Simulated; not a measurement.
# S8Cu4Cd2Ge2, PBEsol: a self-consistent calculation at fixed positions

Program: an electronic-structure code (development build), plane waves with its own PAW datasets. The cell is a slab in vacuum. It was generated, and needn't be a real material.

## Input

Lengths are in Å, energies in eV and positions fractional. Keys for the starting density, mixing and convergence are left out.

```yaml
crystal:
  lattice:
    - [6.190655, 0.0, 0.0]
    - [-0.063346, 6.533835, 0.0]
    - [0.0, 0.0, 17.802377]
  atoms:
    - { symbol: S, position: [0.628498, 0.340109, 0.040379] }
    - { symbol: S, position: [0.13731, 0.658764, 0.063016] }
    - { symbol: S, position: [0.595353, 0.352276, 0.276645] }
    - { symbol: S, position: [0.099336, 0.663475, 0.259371] }
    - { symbol: S, position: [0.09749, 0.205517, 0.368324] }
    - { symbol: S, position: [0.638995, 0.799034, 0.150036] }
    - { symbol: Cu, position: [0.001315, 0.326508, 0.061922] }
    - { symbol: Cu, position: [0.474446, 0.686271, 0.055908] }
    - { symbol: Cu, position: [0.976037, 0.32223, 0.265489] }
    - { symbol: Cu, position: [0.462318, 0.678795, 0.262487] }
    - { symbol: S, position: [0.527413, 0.881196, 0.363775] }
    - { symbol: S, position: [0.082765, 0.166498, 0.163301] }
    - { symbol: Cd, position: [0.941235, 0.847426, 0.367806] }
    - { symbol: Cd, position: [0.487418, 0.151849, 0.161598] }
    - { symbol: Ge, position: [0.467327, 0.173759, 0.370923] }
    - { symbol: Ge, position: [0.982406, 0.830509, 0.160754] }
kpoints:
  mp_grid: { grid: [3, 3, 1], shift: [0.5, 0.0, 0.0] }
magnetization:
  spin_polarized: false
scf:
  occupations: { method: fermi_dirac }
  lower_state_search: "off"
hamiltonian:
  pseudopotentials: { kind: paw }
  xc: pbesol
basis:
  ecutwfc: 420
```

## Result

- Free energy: -58310.6824 eV per cell, -3644.4177 eV per atom (its zero depends on the PAW datasets)
- Energy extrapolated to zero smearing: -58310.5676 eV per cell
- Valence electrons: 192
- k-points at the start of the run: 5
- Spin: not polarised

Electrons near each atom are the smooth valence density's integral over a sphere (radii in Å: S 1.32, Cu 1.40, Cd 1.40, Ge 1.40). The spheres may overlap, only waves up to 11 Å⁻¹ are summed, and the values aren't ionic charges.

| Atom | Electrons |
|---|---|
| S 1 | 5.16 |
| S 2 | 5.45 |
| S 3 | 5.46 |
| S 4 | 5.50 |
| S 5 | 5.42 |
| S 6 | 5.63 |
| Cu 7 | 18.61 |
| Cu 8 | 18.83 |
| Cu 9 | 18.97 |
| Cu 10 | 18.76 |
| S 11 | 5.64 |
| S 12 | 5.56 |
| Cd 13 | 18.69 |
| Cd 14 | 18.80 |
| Ge 15 | 13.54 |
| Ge 16 | 13.46 |

Long-wave Fourier components of the smooth valence density, as its integral over the cell times exp(-iG·r), in electrons:

| h k l | d, Å | Re | Im |
|---|---|---|---|
| 0 0 1 | 17.802 | 35.2 | -138 |
| 0 0 2 | 8.901 | -32.9 | -18.4 |
| 0 1 0 | 6.534 | 0.15 | -0.46 |
| 1 0 0 | 6.190 | -0.62 | -1.50 |
| 0 1 1 | 6.134 | -21.1 | -5.98 |
| 0 1 -1 | 6.134 | -19.8 | 3.52 |
| 0 0 3 | 5.934 | 25.4 | -25.6 |
| 1 0 1 | 5.847 | -5.85 | -3.60 |
| 1 0 -1 | 5.847 | -4.20 | -2.72 |
| 0 1 2 | 5.267 | -7.97 | 12.9 |
| 0 1 -2 | 5.267 | -2.45 | -10.4 |
| 1 0 2 | 5.082 | -4.43 | 5.18 |
| 1 0 -2 | 5.082 | 2.91 | -5.88 |
| 1 -1 0 | 4.516 | -3.20 | 18.4 |

This state isn't known to be the ground state.
